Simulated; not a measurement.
# SbScY3As3, r2SCAN: a self-consistent calculation at fixed positions

Program: an electronic-structure code (development build), plane waves with its own PAW datasets. The cell is a stack of two films. It was generated, and needn't be a real material.

## Input

Lengths are in Å, energies in eV and positions fractional. Keys for the starting density, mixing and convergence are left out.

```yaml
crystal:
  lattice:
    - [4.124156, -0.01339, 0.045308]
    - [2.050482, 3.584107, 0.134808]
    - [0.16003, 0.45741, 14.722174]
  atoms:
    - { symbol: Sb, position: [0.954435, 0.92073, 0.172764] }
    - { symbol: Sc, position: [0.294491, 0.237898, 0.05721] }
    - { symbol: "Y", position: [0.003171, 0.862239, 0.451497] }
    - { symbol: "Y", position: [0.333886, 0.19434, 0.680859] }
    - { symbol: "Y", position: [0.660398, 0.524126, 0.911958] }
    - { symbol: As, position: [0.357672, 0.189226, 0.329354] }
    - { symbol: As, position: [0.677295, 0.51917, 0.566088] }
    - { symbol: As, position: [0.008827, 0.868538, 0.786717] }
kpoints:
  mp_grid: { grid: [5, 5, 2], shift: [0.0, 0.0, 0.5] }
magnetization:
  spin_polarized: false
scf:
  occupations: { method: fermi_dirac }
  lower_state_search: "off"
hamiltonian:
  pseudopotentials: { kind: paw }
  xc: r2scan
basis:
  ecutwfc: 500
```

## Result

- Free energy: -34819.3630 eV per cell, -4352.4204 eV per atom (its zero depends on the PAW datasets)
- Energy extrapolated to zero smearing: -34819.2534 eV per cell
- Valence electrons: 104
- k-points at the start of the run: 25
- Spin: not polarised

Electrons near each atom are the smooth valence density's integral over a sphere (radii in Å: Sb 1.40, Sc 1.40, Y 1.40, As 1.40). The spheres may overlap, only waves up to 11 Å⁻¹ are summed, and the values aren't ionic charges.

| Atom | Electrons |
|---|---|
| Sb 1 | 13.01 |
| Sc 2 | 9.48 |
| Y 3 | 8.78 |
| Y 4 | 8.84 |
| Y 5 | 8.80 |
| As 6 | 13.90 |
| As 7 | 14.28 |
| As 8 | 14.26 |

Long-wave Fourier components of the smooth valence density, as its integral over the cell times exp(-iG·r), in electrons:

| h k l | d, Å | Re | Im |
|---|---|---|---|
| 0 0 1 | 14.698 | -5.88 | 2.64 |
| 0 0 2 | 7.349 | -5.11 | -3.37 |
| 0 0 3 | 4.899 | -5.31 | -3.42 |
| 0 0 4 | 3.675 | -4.36 | -11.2 |
| 1 0 0 | 3.586 | 6.76 | -3.49 |
| 0 1 0 | 3.586 | 10.1 | -3.22 |
| 1 1 0 | 3.563 | 1.76 | 8.99 |
| 0 1 1 | 3.534 | -4.91 | -11.2 |
| 1 1 1 | 3.503 | 10.6 | 14.3 |
| 1 0 -1 | 3.494 | 14.6 | -4.40 |
| 1 0 1 | 3.474 | -3.00 | -2.60 |
| 0 1 -1 | 3.434 | 14.4 | 10.9 |
| 1 1 -1 | 3.424 | -8.19 | -4.33 |
| 0 1 2 | 3.305 | -23.3 | 1.79 |

This state isn't known to be the ground state.
